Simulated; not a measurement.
# Zn4Si4Eu4, PBE: a self-consistent calculation at fixed positions

Program: an electronic-structure code (development build), plane waves with its own PAW datasets. The cell is strained, with displaced atoms. It was generated, and needn't be a real material.

## Input

Lengths are in Å, energies in eV and positions fractional. Keys for the starting density, mixing and convergence are left out.

```yaml
crystal:
  lattice:
    - [6.463872, 3.707645, 0.063686]
    - [-2.142443, 3.686546, 0.011636]
    - [0.052123, 0.057002, 8.658128]
  atoms:
    - { symbol: Zn, position: [0.162087, 0.48824, 0.247595] }
    - { symbol: Zn, position: [0.661532, 0.974764, 0.248602] }
    - { symbol: Zn, position: [0.336948, 0.982879, 0.761972] }
    - { symbol: Zn, position: [0.844455, 0.497487, 0.744793] }
    - { symbol: Si, position: [0.178315, 0.530593, 0.750159] }
    - { symbol: Si, position: [0.675539, 0.014917, 0.740613] }
    - { symbol: Si, position: [0.328625, 0.994677, 0.240291] }
    - { symbol: Si, position: [0.827257, 0.523334, 0.270878] }
    - { symbol: Eu, position: [0.012022, 0.021243, 0.001538] }
    - { symbol: Eu, position: [0.485797, 0.475499, 0.003815] }
    - { symbol: Eu, position: [0.994898, 0.989951, 0.49611] }
    - { symbol: Eu, position: [0.48294, 0.514677, 0.505212] }
kpoints:
  mp_grid: { grid: [3, 4, 2], shift: [0.0, 0.0, 0.0] }
magnetization:
  spin_polarized: false
scf:
  occupations: { method: fermi_dirac }
  lower_state_search: "off"
hamiltonian:
  pseudopotentials: { kind: paw }
  xc: pbe
basis:
  ecutwfc: 420
```

## Result

- Free energy: -50864.5319 eV per cell, -4238.7110 eV per atom (its zero depends on the PAW datasets)
- Energy extrapolated to zero smearing: -50862.7318 eV per cell
- Valence electrons: 132
- k-points at the start of the run: 14
- Spin: not polarised

Electrons near each atom are the smooth valence density's integral over a sphere (radii in Å: Zn 1.40, Si 1.40, Eu 1.40). The spheres may overlap, only waves up to 11 Å⁻¹ are summed, and the values aren't ionic charges.

| Atom | Electrons |
|---|---|
| Zn 1 | 11.43 |
| Zn 2 | 11.42 |
| Zn 3 | 11.48 |
| Zn 4 | 11.39 |
| Si 5 | 3.37 |
| Si 6 | 3.26 |
| Si 7 | 3.32 |
| Si 8 | 3.30 |
| Eu 9 | 14.67 |
| Eu 10 | 14.69 |
| Eu 11 | 14.69 |
| Eu 12 | 14.67 |

Long-wave Fourier components of the smooth valence density, as its integral over the cell times exp(-iG·r), in electrons:

| h k l | d, Å | Re | Im |
|---|---|---|---|
| 0 0 1 | 8.657 | 0.32 | -0.40 |
| 1 0 0 | 7.451 | 0.43 | -3.96 |
| 1 0 1 | 5.696 | -0.56 | -3.15 |
| 1 0 -1 | 5.600 | -1.11 | -2.82 |
| 0 0 2 | 4.329 | 1.39 | -0.64 |
| 0 1 0 | 4.264 | -0.03 | 0.76 |
| 0 1 1 | 3.833 | 1.26 | -5.56 |
| 0 1 -1 | 3.817 | 1.23 | -4.57 |
| 1 0 2 | 3.771 | 0.79 | -1.57 |
| 2 0 0 | 3.725 | 24.3 | 3.85 |
| 1 0 -2 | 3.715 | -1.27 | -3.40 |
| 1 -1 0 | 3.710 | 22.5 | 3.37 |
| 1 1 0 | 3.692 | 20.9 | 0.35 |
| 2 0 1 | 3.443 | -27.8 | -2.49 |

This state isn't known to be the ground state.
